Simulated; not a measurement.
# Pb2Ti2O6, r2SCAN +U: a self-consistent calculation at fixed positions

Program: an electronic-structure code (development build), plane waves with its own PAW datasets. The cell matches entry 2107526 of the Crystallography Open Database, at 1.021 times its volume per atom.

## Input

Lengths are in Å, energies in eV and positions fractional. Keys for the starting density, mixing and convergence are left out.

```yaml
crystal:
  lattice:
    - [3.97052596, 3.97052596, 0.0]
    - [0.0, 3.97052596, 4.06778799]
    - [3.97052596, 0.0, 4.06778799]
  atoms:
    - { symbol: Pb, position: [0.0, 0.0, 0.0] }
    - { symbol: Pb, position: [0.5, 0.5, 0.5] }
    - { symbol: Ti, position: [0.2375, 0.2625, 0.2625] }
    - { symbol: Ti, position: [0.7375, 0.7625, 0.7625] }
    - { symbol: O, position: [0.464, 0.036, 0.036] }
    - { symbol: O, position: [0.964, 0.536, 0.536] }
    - { symbol: O, position: [0.464, 0.536, 0.036] }
    - { symbol: O, position: [0.964, 0.036, 0.536] }
    - { symbol: O, position: [0.464, 0.036, 0.536] }
    - { symbol: O, position: [0.964, 0.536, 0.036] }
kpoints:
  mp_grid: { grid: [4, 4, 4], shift: [0.0, 0.0, 0.0] }
magnetization:
  spin_polarized: true
scf:
  occupations: { method: fermi_dirac, width: 0.0349 }
hamiltonian:
  pseudopotentials: { kind: paw }
  xc: r2scan
  hubbard:
    projectors: all-electron-ortho-atomic
    sites: [{ species: Ti, l: d, u_eff: 5.25 }]
basis:
  ecutwfc: 500
```

## Result

- Free energy: -32263.0255 eV per cell, -3226.3025 eV per atom (its zero depends on the PAW datasets)
- Energy extrapolated to zero smearing: -32263.0255 eV per cell
- Valence electrons: 88
- k-points at the start of the run: 13
- Spin: collinear, with every site's spin moment under 0.01 μB

Electrons near each atom are the smooth valence density's integral over a sphere (radii in Å: Pb 1.40, Ti 1.40, O 0.95). The spheres may overlap, only waves up to 11 Å⁻¹ are summed, and the values aren't ionic charges.

| Atom | Electrons |
|---|---|
| Pb 1 | 11.77 |
| Pb 2 | 11.77 |
| Ti 3 | 11.60 |
| Ti 4 | 11.60 |
| O 5 | 5.74 |
| O 6 | 5.74 |
| O 7 | 5.75 |
| O 8 | 5.75 |
| O 9 | 5.75 |
| O 10 | 5.75 |

Long-wave Fourier components of the smooth valence density, as its integral over the cell times exp(-iG·r), in electrons:

| h k l | d, Å | Re | Im |
|---|---|---|---|
| 0 1 1 | 4.068 | -7.29 | 7.13 |
| 1 0 1 | 3.970 | -8.50 | 0.00 |
| 1 1 0 | 3.970 | -8.50 | 0.00 |
| 1 0 -1 | 2.841 | 19.5 | -1.73 |
| 1 1 2 | 2.841 | 19.5 | 1.73 |
| 1 2 1 | 2.841 | 19.5 | 1.73 |
| 1 -1 0 | 2.841 | 19.5 | -1.73 |
| 2 1 1 | 2.808 | 18.5 | 0.00 |
| 0 1 -1 | 2.808 | 18.5 | 0.00 |
| 0 0 2 | 2.311 | 19.6 | -7.95 |
| 0 2 0 | 2.311 | 19.6 | -7.95 |
| 2 0 0 | 2.311 | 19.6 | 7.95 |
| 2 2 2 | 2.311 | 19.6 | -7.95 |
| 0 2 2 | 2.034 | 29.6 | -17.8 |

This state isn't known to be the ground state.
